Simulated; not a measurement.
# Mg3Au3Gd3, PBE: a self-consistent calculation at fixed positions

Program: an electronic-structure code (development build), plane waves with its own PAW datasets. The cell is strained, with displaced atoms. It was generated, and needn't be a real material.

## Input

Lengths are in Å, energies in eV and positions fractional. Keys for the starting density, mixing and convergence are left out.

```yaml
crystal:
  lattice:
    - [3.67852, 6.35512, -0.035723]
    - [-3.628913, 6.32648, -0.000494]
    - [-0.019224, -0.011411, 4.029492]
  atoms:
    - { symbol: Mg, position: [0.79624, 0.215142, 0.542554] }
    - { symbol: Mg, position: [0.206339, 0.018737, 0.480681] }
    - { symbol: Mg, position: [0.001885, 0.747585, 0.467558] }
    - { symbol: Au, position: [0.975741, 0.016648, 0.989649] }
    - { symbol: Au, position: [0.343403, 0.31653, 0.51617] }
    - { symbol: Au, position: [0.687107, 0.665214, 0.532312] }
    - { symbol: Gd, position: [0.41178, 0.591491, 0.034279] }
    - { symbol: Gd, position: [0.600282, 0.980673, 0.013839] }
    - { symbol: Gd, position: [0.990326, 0.402401, 0.024864] }
kpoints:
  mp_grid: { grid: [3, 3, 5], shift: [0.5, 0.0, 0.5] }
magnetization:
  spin_polarized: false
scf:
  occupations: { method: fermi_dirac }
  lower_state_search: "off"
hamiltonian:
  pseudopotentials: { kind: paw }
  xc: pbe
basis:
  ecutwfc: 420
```

## Result

- Free energy: -73199.2949 eV per cell, -8133.2550 eV per atom (its zero depends on the PAW datasets)
- Energy extrapolated to zero smearing: -73198.0379 eV per cell
- Valence electrons: 141
- k-points at the start of the run: 23
- Spin: not polarised

Electrons near each atom are the smooth valence density's integral over a sphere (radii in Å: Mg 1.40, Au 1.40, Gd 1.40). The spheres may overlap, only waves up to 11 Å⁻¹ are summed, and the values aren't ionic charges.

| Atom | Electrons |
|---|---|
| Mg 1 | 9.51 |
| Mg 2 | 9.24 |
| Mg 3 | 9.20 |
| Au 4 | 18.21 |
| Au 5 | 17.95 |
| Au 6 | 18.04 |
| Gd 7 | 15.87 |
| Gd 8 | 15.96 |
| Gd 9 | 15.99 |

Long-wave Fourier components of the smooth valence density, as its integral over the cell times exp(-iG·r), in electrons:

| h k l | d, Å | Re | Im |
|---|---|---|---|
| 1 0 0 | 6.353 | 4.66 | 5.90 |
| 1 1 0 | 6.341 | -2.15 | -1.45 |
| 0 1 0 | 6.310 | 1.83 | -2.13 |
| 0 0 1 | 4.029 | 0.77 | -1.07 |
| 2 1 0 | 3.671 | 21.5 | -14.8 |
| 1 -1 0 | 3.654 | 21.9 | 14.0 |
| 1 2 0 | 3.647 | 16.2 | 7.34 |
| 1 0 -1 | 3.420 | 10.7 | 3.86 |
| 1 1 -1 | 3.409 | 10.4 | -1.60 |
| 0 1 1 | 3.404 | 11.1 | 2.17 |
| 1 1 1 | 3.392 | 12.4 | -1.09 |
| 0 1 -1 | 3.388 | 5.41 | -0.05 |
| 1 0 1 | 3.386 | 0.94 | 1.91 |
| 2 0 0 | 3.176 | 12.6 | 7.06 |

This state isn't known to be the ground state.
